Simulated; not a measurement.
# H8N4Na4, PBE: a self-consistent calculation at fixed positions

Program: an electronic-structure code (development build), plane waves with its own PAW datasets. The cell is strained, with displaced atoms. It was generated, and needn't be a real material.

## Input

Lengths are in Å, energies in eV and positions fractional. Keys for the starting density, mixing and convergence are left out.

```yaml
crystal:
  lattice:
    - [-4.377042, -0.026772, 3.85974]
    - [4.473131, 0.109454, 3.966415]
    - [0.127628, 5.184659, 3.966701]
  atoms:
    - { symbol: H, position: [0.347396, 0.41604, 0.883214] }
    - { symbol: H, position: [0.306762, 0.224948, 0.097321] }
    - { symbol: H, position: [0.59877, 0.668022, 0.103957] }
    - { symbol: H, position: [0.7897, 0.707663, 0.865672] }
    - { symbol: H, position: [0.417211, 0.854604, 0.603108] }
    - { symbol: H, position: [0.461656, 0.044983, 0.374869] }
    - { symbol: H, position: [0.159681, 0.587605, 0.389873] }
    - { symbol: H, position: [0.966398, 0.548752, 0.618181] }
    - { symbol: "N", position: [0.237323, 0.227996, 0.006003] }
    - { symbol: "N", position: [0.759975, 0.748939, 0.000777] }
    - { symbol: "N", position: [0.51639, 0.01143, 0.511929] }
    - { symbol: "N", position: [0.971854, 0.483353, 0.497319] }
    - { symbol: Na, position: [0.845879, 0.852959, 0.295184] }
    - { symbol: Na, position: [0.152698, 0.148369, 0.715697] }
    - { symbol: Na, position: [0.894446, 0.386965, 0.204304] }
    - { symbol: Na, position: [0.611772, 0.116889, 0.772561] }
kpoints:
  mp_grid: { grid: [4, 4, 4], shift: [0.5, 0.0, 0.5] }
magnetization:
  spin_polarized: false
scf:
  occupations: { method: fermi_dirac }
  lower_state_search: "off"
hamiltonian:
  pseudopotentials: { kind: paw }
  xc: pbe
basis:
  ecutwfc: 420
```

## Result

- Free energy: -7609.8183 eV per cell, -475.6136 eV per atom (its zero depends on the PAW datasets)
- Energy extrapolated to zero smearing: -7609.8183 eV per cell
- Valence electrons: 64
- k-points at the start of the run: 32
- Spin: not polarised

Electrons near each atom are the smooth valence density's integral over a sphere (radii in Å: H 0.66, N 1.02, Na 1.40). The spheres may overlap, only waves up to 11 Å⁻¹ are summed, and the values aren't ionic charges.

| Atom | Electrons |
|---|---|
| H 1 | 1.05 |
| H 2 | 1.41 |
| H 3 | 1.41 |
| H 4 | 1.06 |
| H 5 | 1.43 |
| H 6 | 1.00 |
| H 7 | 1.07 |
| H 8 | 0.99 |
| N 9 | 5.50 |
| N 10 | 5.50 |
| N 11 | 5.48 |
| N 12 | 5.31 |
| Na 13 | 8.42 |
| Na 14 | 8.40 |
| Na 15 | 8.44 |
| Na 16 | 8.49 |

Long-wave Fourier components of the smooth valence density, as its integral over the cell times exp(-iG·r), in electrons:

| h k l | d, Å | Re | Im |
|---|---|---|---|
| 0 1 1 | 5.219 | 8.42 | 8.87 |
| 0 0 1 | 5.141 | -0.47 | 0.59 |
| 0 1 0 | 5.059 | 8.72 | -9.98 |
| 1 0 0 | 5.057 | 8.46 | 10.1 |
| 1 0 1 | 5.036 | 9.97 | -10.5 |
| 1 -1 0 | 4.423 | 0.04 | -0.77 |
| 1 1 1 | 3.912 | -0.20 | -1.47 |
| 1 -1 -1 | 3.404 | 11.9 | 0.00 |
| 1 -1 1 | 3.303 | 13.6 | -0.69 |
| 1 1 2 | 3.144 | -23.1 | -0.44 |
| 1 1 0 | 3.083 | -23.6 | -0.71 |
| 0 1 2 | 3.015 | -13.5 | 11.7 |
| 0 2 1 | 2.965 | 9.82 | -0.72 |
| 1 0 -1 | 2.956 | -10.7 | 10.6 |

This state isn't known to be the ground state.
